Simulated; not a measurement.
# Ni3In3La3, PBEsol with spin-orbit coupling: a self-consistent calculation at fixed positions

Program: an electronic-structure code (development build), plane waves with its own PAW datasets. The cell is a known structure type with other elements put in, at an estimated volume. It was generated, and needn't be a real material.

## Input

Lengths are in Å, energies in eV and positions fractional. Keys for the starting density, mixing and convergence are left out.

```yaml
crystal:
  lattice:
    - [7.561073, 0.0, 0.0]
    - [-3.780536, 6.548083, 0.0]
    - [0.0, 0.0, 4.222341]
  atoms:
    - { symbol: Ni, position: [0.0, 0.0, 0.5] }
    - { symbol: In, position: [0.245, 0.0, 0.0] }
    - { symbol: In, position: [0.755, 0.755, 0.0] }
    - { symbol: In, position: [0.0, 0.245, 0.0] }
    - { symbol: Ni, position: [0.3333, 0.6667, 0.0] }
    - { symbol: Ni, position: [0.6667, 0.3333, 0.0] }
    - { symbol: La, position: [0.585, 0.0, 0.5] }
    - { symbol: La, position: [0.415, 0.415, 0.5] }
    - { symbol: La, position: [0.0, 0.585, 0.5] }
kpoints:
  mp_grid: { grid: [3, 3, 4], shift: [0.0, 0.0, 0.0] }
magnetization:
  noncollinear: true
  spin_orbit: true
scf:
  occupations: { method: fermi_dirac }
hamiltonian:
  pseudopotentials: { kind: paw_fr }
  xc: pbesol
basis:
  ecutwfc: 420
```

## Result

- Free energy: -52501.3814 eV per cell, -5833.4868 eV per atom (its zero depends on the PAW datasets)
- Energy extrapolated to zero smearing: -52501.2689 eV per cell
- Valence electrons: 126
- k-points at the start of the run: 12
- Spin: spinor wavefunctions, with every site's spin moment under 0.01 μB

Electrons near each atom are the smooth valence density's integral over a sphere (radii in Å: Ni 1.38, In 1.40, La 1.40). The spheres may overlap, only waves up to 11 Å⁻¹ are summed, and the values aren't ionic charges.

| Atom | Electrons |
|---|---|
| Ni 1 | 17.49 |
| In 2 | 11.54 |
| In 3 | 11.54 |
| In 4 | 11.54 |
| Ni 5 | 17.45 |
| Ni 6 | 17.45 |
| La 7 | 8.25 |
| La 8 | 8.25 |
| La 9 | 8.25 |

Long-wave Fourier components of the smooth valence density, as its integral over the cell times exp(-iG·r), in electrons:

| h k l | d, Å | Re | Im |
|---|---|---|---|
| 0 1 0 | 6.548 | 5.90 | 0.00 |
| 1 0 0 | 6.548 | 5.90 | 0.00 |
| 1 -1 0 | 6.548 | 5.88 | 0.00 |
| 0 0 1 | 4.222 | 25.6 | 0.00 |
| 1 1 0 | 3.780 | 29.6 | -6.93 |
| 1 -2 0 | 3.780 | 29.6 | -6.93 |
| 2 -1 0 | 3.780 | 29.6 | 6.93 |
| 0 1 1 | 3.549 | -16.5 | 0.00 |
| 0 1 -1 | 3.549 | -16.5 | 0.00 |
| 1 0 1 | 3.549 | -16.5 | 0.00 |
| 1 0 -1 | 3.549 | -16.5 | 0.00 |
| 1 -1 1 | 3.549 | -16.5 | 0.00 |
| 1 -1 -1 | 3.549 | -16.5 | 0.00 |
| 0 2 0 | 3.274 | 0.87 | 0.00 |

This state isn't known to be the ground state.
